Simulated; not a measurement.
# SbMn2Na3O6, r2SCAN: a self-consistent calculation at fixed positions

Program: an electronic-structure code (development build), plane waves with its own PAW datasets. The cell is a slab in vacuum. It was generated, and needn't be a real material.

## Input

Lengths are in Å, energies in eV and positions fractional. Keys for the starting density, mixing and convergence are left out.

```yaml
crystal:
  lattice:
    - [5.508958, 0.0, 0.0]
    - [0.981865, 5.644796, 0.0]
    - [0.0, 0.0, 21.25785894]
  atoms:
    - { symbol: Sb, position: [0.367669, 0.129272, 0.53383334] }
    - { symbol: Mn, position: [0.851501, 0.103252, 0.47499057] }
    - { symbol: Mn, position: [0.343511, 0.01616, 0.39985212] }
    - { symbol: Na, position: [0.092316, 0.544761, 0.43083814] }
    - { symbol: Na, position: [0.589342, 0.614412, 0.5070805] }
    - { symbol: Na, position: [0.113278, 0.6837, 0.57952944] }
    - { symbol: O, position: [0.473679, 0.292973, 0.46444462] }
    - { symbol: O, position: [0.674472, 0.972388, 0.55397915] }
    - { symbol: O, position: [0.723065, 0.80626, 0.40614188] }
    - { symbol: O, position: [0.016391, 0.37432, 0.53673245] }
    - { symbol: O, position: [0.240183, 0.917668, 0.49815384] }
    - { symbol: O, position: [0.455817, 0.41657, 0.60014788] }
kpoints:
  mp_grid: { grid: [4, 3, 1], shift: [0.0, 0.0, 0.0] }
magnetization:
  spin_polarized: false
scf:
  occupations: { method: fermi_dirac }
  lower_state_search: "off"
hamiltonian:
  pseudopotentials: { kind: paw }
  xc: r2scan
efield:
  axis: 3
  dipole_correction: true
basis:
  ecutwfc: 500
```

## Result

- Free energy: -22172.1439 eV per cell, -1847.6787 eV per atom (its zero depends on the PAW datasets)
- Energy extrapolated to zero smearing: -22171.9214 eV per cell
- Valence electrons: 108
- k-points at the start of the run: 7
- Spin: not polarised

Electrons near each atom are the smooth valence density's integral over a sphere (radii in Å: Sb 1.40, Mn 1.40, Na 1.40, O 0.95). The spheres may overlap, only waves up to 11 Å⁻¹ are summed, and the values aren't ionic charges.

| Atom | Electrons |
|---|---|
| Sb 1 | 14.57 |
| Mn 2 | 14.03 |
| Mn 3 | 13.92 |
| Na 4 | 8.28 |
| Na 5 | 8.45 |
| Na 6 | 8.42 |
| O 7 | 5.75 |
| O 8 | 5.75 |
| O 9 | 5.45 |
| O 10 | 5.55 |
| O 11 | 5.94 |
| O 12 | 5.44 |

Long-wave Fourier components of the smooth valence density, as its integral over the cell times exp(-iG·r), in electrons:

| h k l | d, Å | Re | Im |
|---|---|---|---|
| 0 0 1 | 21.258 | -99.0 | -4.78 |
| 0 0 2 | 10.629 | 75.1 | 7.02 |
| 0 0 3 | 7.086 | -44.4 | -5.50 |
| 0 1 0 | 5.645 | 17.0 | -6.77 |
| 0 1 1 | 5.456 | -14.2 | -1.69 |
| 0 1 -1 | 5.456 | -16.9 | 16.4 |
| 1 0 0 | 5.428 | -10.4 | -12.3 |
| 0 0 4 | 5.314 | 16.2 | 0.86 |
| 1 0 1 | 5.259 | 8.68 | 9.98 |
| 1 0 -1 | 5.259 | 8.90 | 10.0 |
| 0 1 2 | 4.985 | 10.2 | 4.94 |
| 0 1 -2 | 4.985 | 13.7 | -22.6 |
| 1 0 2 | 4.834 | -5.34 | -3.57 |
| 1 0 -2 | 4.834 | -4.39 | -4.68 |

This state isn't known to be the ground state.
